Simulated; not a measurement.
# O2S2La2Cu2, LDA +U: a self-consistent calculation at fixed positions

Program: an electronic-structure code (development build), plane waves with its own PAW datasets. The cell is strained, with displaced atoms. It was generated, and needn't be a real material.

## Input

Lengths are in Å, energies in eV and positions fractional. Keys for the starting density, mixing and convergence are left out.

```yaml
crystal:
  lattice:
    - [3.946104, 0.00616, -0.008735]
    - [0.00616, 3.938766, 0.013201]
    - [-0.018618, 0.028137, 8.410755]
  atoms:
    - { symbol: O, position: [0.228547, 0.743757, 0.996081] }
    - { symbol: O, position: [0.737445, 0.230154, 4.6e-05] }
    - { symbol: S, position: [0.269796, 0.235889, 0.660807] }
    - { symbol: S, position: [0.736912, 0.743113, 0.352253] }
    - { symbol: La, position: [0.225775, 0.258591, 0.146163] }
    - { symbol: La, position: [0.732299, 0.780989, 0.830501] }
    - { symbol: Cu, position: [0.275646, 0.761131, 0.507318], spin: 1, spin_axis: [-0.35256, -0.76703, 0.53606] }
    - { symbol: Cu, position: [0.756568, 0.241185, 0.492826], spin: 1, spin_axis: [-0.55426, 0.8141, 0.1733] }
kpoints:
  mp_grid: { grid: [5, 5, 2], shift: [0.0, 0.5, 0.0] }
magnetization:
  noncollinear: true
  spin_orbit: false
scf:
  occupations: { method: fermi_dirac }
hamiltonian:
  pseudopotentials: { kind: paw }
  xc: lda
  hubbard:
    projectors: all-electron-ortho-atomic
    sites: [{ species: Cu, l: d, u_eff: 4.21 }]
basis:
  ecutwfc: 420
```

## Result

- Free energy: -28124.1381 eV per cell, -3515.5173 eV per atom (its zero depends on the PAW datasets)
- Energy extrapolated to zero smearing: -28124.1381 eV per cell
- Valence electrons: 84
- k-points at the start of the run: 50
- Spin: spinor wavefunctions, with every site's spin moment under 0.01 μB

Electrons near each atom are the smooth valence density's integral over a sphere (radii in Å: O 0.95, S 1.32, La 1.40, Cu 1.40). The spheres may overlap, only waves up to 11 Å⁻¹ are summed, and the values aren't ionic charges.

| Atom | Electrons |
|---|---|
| O 1 | 5.67 |
| O 2 | 5.68 |
| S 3 | 5.48 |
| S 4 | 5.48 |
| La 5 | 8.34 |
| La 6 | 8.27 |
| Cu 7 | 18.84 |
| Cu 8 | 18.81 |

Eigenvalues of the Hubbard occupation matrices (spin and orbital together):

- Cu 7 3d: 0.98 0.98 0.98 0.98 0.98 0.98 0.99 0.99 0.99 0.99
- Cu 8 3d: 0.98 0.98 0.98 0.98 0.98 0.98 0.99 0.99 0.99 0.99

Long-wave Fourier components of the smooth valence density, as the integral over the cell of the density times exp(-iG·r), in electrons:

| h k l | d, Å | Re | Im |
|---|---|---|---|
| 0 0 1 | 8.411 | -20.6 | 1.16 |
| 0 0 2 | 4.205 | 35.5 | -0.28 |
| 1 0 0 | 3.946 | -2.19 | 0.27 |
| 0 1 0 | 3.939 | 3.47 | -0.07 |
| 1 0 -1 | 3.579 | 4.28 | 0.39 |
| 0 1 1 | 3.576 | -5.88 | 0.64 |
| 1 0 1 | 3.566 | 1.22 | -2.44 |
| 0 1 -1 | 3.558 | 3.28 | -2.37 |
| 0 1 2 | 2.884 | -7.16 | -0.10 |
| 1 0 -2 | 2.884 | 12.5 | 0.10 |
| 1 0 2 | 2.871 | -14.8 | -0.93 |
| 0 1 -2 | 2.865 | 10.5 | -1.05 |
| 0 0 3 | 2.804 | -21.8 | -1.77 |
| 1 1 0 | 2.792 | 24.6 | -1.69 |

This state isn't known to be the ground state.
